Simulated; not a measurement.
# Sn4C3, r2SCAN: a self-consistent calculation at fixed positions

Program: an electronic-structure code (development build), plane waves with its own PAW datasets. The cell is a known structure type with other elements put in, at an estimated volume. It was generated, and needn't be a real material.

## Input

Lengths are in Å, energies in eV and positions fractional. Keys for the starting density, mixing and convergence are left out.

```yaml
crystal:
  lattice:
    - [0.0, -1.985884, 3.350913]
    - [0.761238, -1.834179, -3.350913]
    - [9.965505, 0.0, 0.0]
  atoms:
    - { symbol: Sn, position: [0.295, 0.59, 0.115] }
    - { symbol: C, position: [0.219, 0.438, 0.343] }
    - { symbol: Sn, position: [0.871, 0.742, 0.387] }
    - { symbol: Sn, position: [0.704, 0.408, 0.888] }
    - { symbol: C, position: [0.783, 0.566, 0.651] }
    - { symbol: C, position: [0.0, 0.0, 0.0] }
    - { symbol: Sn, position: [0.131, 0.262, 0.607] }
kpoints:
  mp_grid: { grid: [5, 6, 2], shift: [0.5, 0.0, 0.5] }
magnetization:
  spin_polarized: false
scf:
  occupations: { method: gaussian, width: 0.0145 }
  lower_state_search: "off"
hamiltonian:
  pseudopotentials: { kind: paw }
  xc: r2scan
basis:
  ecutwfc: 500
```

## Result

- Free energy: -24899.6337 eV per cell, -3557.0905 eV per atom (its zero depends on the PAW datasets)
- Energy extrapolated to zero smearing: -24899.6329 eV per cell
- Valence electrons: 68
- k-points at the start of the run: 30
- Spin: not polarised

Electrons near each atom are the smooth valence density's integral over a sphere (radii in Å: Sn 1.40, C 1.06). The spheres may overlap, only waves up to 11 Å⁻¹ are summed, and the values aren't ionic charges.

| Atom | Electrons |
|---|---|
| Sn 1 | 12.28 |
| C 2 | 3.68 |
| Sn 3 | 12.34 |
| Sn 4 | 12.24 |
| C 5 | 3.64 |
| C 6 | 3.46 |
| Sn 7 | 12.33 |

Long-wave Fourier components of the smooth valence density, as its integral over the cell times exp(-iG·r), in electrons:

| h k l | d, Å | Re | Im |
|---|---|---|---|
| 0 0 1 | 9.708 | -0.83 | -0.65 |
| 0 0 2 | 4.854 | 8.28 | 0.01 |
| 0 1 1 | 3.351 | 10.9 | 0.10 |
| 1 -1 0 | 3.351 | 10.9 | 0.10 |
| 1 0 0 | 3.351 | 10.9 | -0.10 |
| 1 -1 -1 | 3.286 | -18.1 | -0.01 |
| 0 1 0 | 3.286 | -18.0 | -0.01 |
| 1 0 1 | 3.286 | -18.1 | 0.01 |
| 0 0 3 | 3.236 | 6.58 | 1.01 |
| 1 -1 1 | 3.061 | -3.71 | -0.41 |
| 0 1 2 | 3.061 | -3.73 | -0.41 |
| 1 0 -1 | 3.061 | -3.71 | 0.41 |
| 0 1 -1 | 2.919 | -18.8 | -0.08 |
| 1 -1 -2 | 2.919 | -18.8 | -0.08 |

This state isn't known to be the ground state.
